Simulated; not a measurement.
# Si4Er2Pd4, PBE: a self-consistent calculation at fixed positions

Program: an electronic-structure code (development build), plane waves with its own PAW datasets. The cell matches entry 1541048 of the Crystallography Open Database, at 1.049 times its volume per atom.

## Input

Lengths are in Å, energies in eV and positions fractional. Keys for the starting density, mixing and convergence are left out.

```yaml
crystal:
  lattice:
    - [0.0, 4.13731345, 0.0]
    - [2.06865672, -2.06865672, 5.00653537]
    - [-4.13731345, 0.0, 10.01307074]
  atoms:
    - { symbol: Si, position: [0.192, 0.384, 0.192] }
    - { symbol: Si, position: [0.692, 0.384, 0.692] }
    - { symbol: Si, position: [0.308, 0.616, 0.308] }
    - { symbol: Si, position: [0.808, 0.616, 0.808] }
    - { symbol: Er, position: [0.0, 0.0, 0.0] }
    - { symbol: Er, position: [0.5, 0.0, 0.5] }
    - { symbol: Pd, position: [0.125, 0.25, 0.625] }
    - { symbol: Pd, position: [0.625, 0.25, 0.125] }
    - { symbol: Pd, position: [0.375, 0.75, 0.875] }
    - { symbol: Pd, position: [0.875, 0.75, 0.375] }
kpoints:
  mp_grid: { grid: [5, 5, 3], shift: [0.0, 0.5, 0.0] }
magnetization:
  spin_polarized: true
scf:
  occupations: { method: fermi_dirac, width: 0.0888 }
hamiltonian:
  pseudopotentials: { kind: paw }
  xc: pbe
basis:
  ecutwfc: 420
```

## Result

- Free energy: -54618.0828 eV per cell, -5461.8083 eV per atom (its zero depends on the PAW datasets)
- Energy extrapolated to zero smearing: -54617.9356 eV per cell
- Valence electrons: 132
- k-points at the start of the run: 24
- Spin: collinear
- Total spin moment of the cell: about 5.1 μB

Electrons near each atom are the smooth valence density's integral over a sphere (radii in Å: Si 1.40, Er 1.40, Pd 1.40). The spheres may overlap, only waves up to 11 Å⁻¹ are summed, and the values aren't ionic charges. The spin moments are the program's own, from other spheres that don't overlap.

| Atom | Electrons | Spin moment, μB |
|---|---|---|
| Si 1 | 3.69 | 0.00 |
| Si 2 | 3.69 | 0.00 |
| Si 3 | 3.69 | 0.00 |
| Si 4 | 3.69 | 0.00 |
| Er 5 | 19.86 | 2.59 |
| Er 6 | 19.86 | 2.59 |
| Pd 7 | 17.54 | 0.00 |
| Pd 8 | 17.54 | 0.00 |
| Pd 9 | 17.54 | 0.00 |
| Pd 10 | 17.54 | 0.00 |

Long-wave Fourier components of the smooth valence density, as its integral over the cell times exp(-iG·r), in electrons:

| h k l | d, Å | Re | Im |
|---|---|---|---|
| 0 1 2 | 5.006 | -22.9 | 0.00 |
| 1 -1 -1 | 3.824 | 27.6 | 0.00 |
| 1 0 1 | 3.824 | 27.6 | 0.00 |
| 0 0 2 | 3.824 | 27.6 | 0.00 |
| 0 1 0 | 3.824 | 27.6 | 0.00 |
| 1 0 -1 | 2.925 | -13.3 | 0.00 |
| 1 -1 1 | 2.925 | -13.3 | 0.00 |
| 1 -2 -3 | 2.598 | 27.5 | 0.00 |
| 1 1 3 | 2.598 | 27.5 | 0.00 |
| 0 1 4 | 2.598 | 27.5 | 0.00 |
| 0 2 2 | 2.598 | 27.5 | 0.00 |
| 1 -1 -3 | 2.526 | 65.5 | 0.00 |
| 1 0 3 | 2.526 | 65.5 | 0.00 |
| 1 1 1 | 2.526 | 65.5 | 0.00 |

This state isn't known to be the ground state. An open f shell has many self-consistent states, and a run often ends in a higher one.
